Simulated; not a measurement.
# Cl2Sr3O5Co2, r2SCAN +U: a self-consistent calculation at fixed positions

Program: an electronic-structure code (development build), plane waves with its own PAW datasets. The cell matches entry 1525986 of the Crystallography Open Database, at 1.009 times its volume per atom.

## Input

Lengths are in Å, energies in eV and positions fractional. Keys for the starting density, mixing and convergence are left out.

```yaml
crystal:
  lattice:
    - [-1.951254, 1.951254, 11.97403723]
    - [1.951254, -1.951254, 11.97403723]
    - [1.951254, 1.951254, -11.97403723]
  atoms:
    - { symbol: Cl, position: [0.29297, 0.29297, 0.0] }
    - { symbol: Cl, position: [0.70703, 0.70703, 0.0] }
    - { symbol: Sr, position: [0.15625, 0.15625, 0.0] }
    - { symbol: Sr, position: [0.84375, 0.84375, 0.0] }
    - { symbol: Sr, position: [0.0, 0.0, 0.0] }
    - { symbol: O, position: [0.5, 0.5, 0.0] }
    - { symbol: O, position: [0.08984, 0.58984, 0.5] }
    - { symbol: O, position: [0.58984, 0.08984, 0.5] }
    - { symbol: O, position: [0.91016, 0.41016, 0.5] }
    - { symbol: O, position: [0.41016, 0.91016, 0.5] }
    - { symbol: Co, position: [0.41992, 0.41992, 0.0], spin: 3.0 }
    - { symbol: Co, position: [0.58008, 0.58008, 0.0], spin: 3.0 }
kpoints:
  mp_grid: { grid: [5, 5, 6], shift: [0.5, 0.5, 0.0] }
magnetization:
  spin_polarized: true
scf:
  occupations: { method: fermi_dirac }
hamiltonian:
  pseudopotentials: { kind: paw }
  xc: r2scan
  hubbard:
    projectors: all-electron-ortho-atomic
    sites: [{ species: Co, l: d, u_eff: 5.97 }]
basis:
  ecutwfc: 500
```

## Result

- Free energy: -25948.4717 eV per cell, -2162.3726 eV per atom (its zero depends on the PAW datasets)
- Energy extrapolated to zero smearing: -25948.4423 eV per cell
- Valence electrons: 108
- k-points at the start of the run: 76 (the crystal's symmetry wasn't imposed)
- Spin: collinear
- Total spin moment of the cell: about 4.0 μB

Electrons near each atom are the smooth valence density's integral over a sphere (radii in Å: Cl 1.28, Sr 1.40, O 0.95, Co 1.39). The spheres may overlap, only waves up to 11 Å⁻¹ are summed, and the values aren't ionic charges. The spin moments are the program's own, from other spheres that don't overlap.

| Atom | Electrons | Spin moment, μB |
|---|---|---|
| Cl 1 | 6.28 | 0.00 |
| Cl 2 | 6.28 | 0.00 |
| Sr 3 | 8.11 | 0.00 |
| Sr 4 | 8.11 | 0.00 |
| Sr 5 | 7.97 | 0.01 |
| O 6 | 5.69 | -0.27 |
| O 7 | 5.71 | -0.19 |
| O 8 | 5.71 | -0.19 |
| O 9 | 5.71 | -0.19 |
| O 10 | 5.71 | -0.19 |
| Co 11 | 17.02 | 2.29 |
| Co 12 | 17.02 | 2.29 |

Long-wave Fourier components of the smooth valence density, as its integral over the cell times exp(-iG·r), in electrons:

| h k l | d, Å | Re | Im |
|---|---|---|---|
| 1 1 -1 | 11.974 | 24.4 | 0.00 |
| 2 2 -2 | 5.987 | -19.6 | 0.00 |
| 3 3 -3 | 3.991 | -24.7 | 0.00 |
| 0 1 -1 | 3.852 | -19.0 | 0.00 |
| 0 1 0 | 3.852 | -19.0 | -0.01 |
| 1 0 0 | 3.852 | -19.0 | 0.00 |
| 1 0 -1 | 3.852 | -19.0 | 0.01 |
| 1 2 -2 | 3.506 | -5.68 | 0.00 |
| 1 2 -1 | 3.506 | -5.68 | -0.02 |
| 2 1 -2 | 3.506 | -5.68 | 0.02 |
| 2 1 -1 | 3.506 | -5.69 | 0.00 |
| 2 3 -3 | 3.025 | 15.0 | 0.00 |
| 2 3 -2 | 3.025 | 14.9 | -0.02 |
| 3 2 -2 | 3.025 | 14.9 | 0.00 |

This state isn't known to be the ground state.
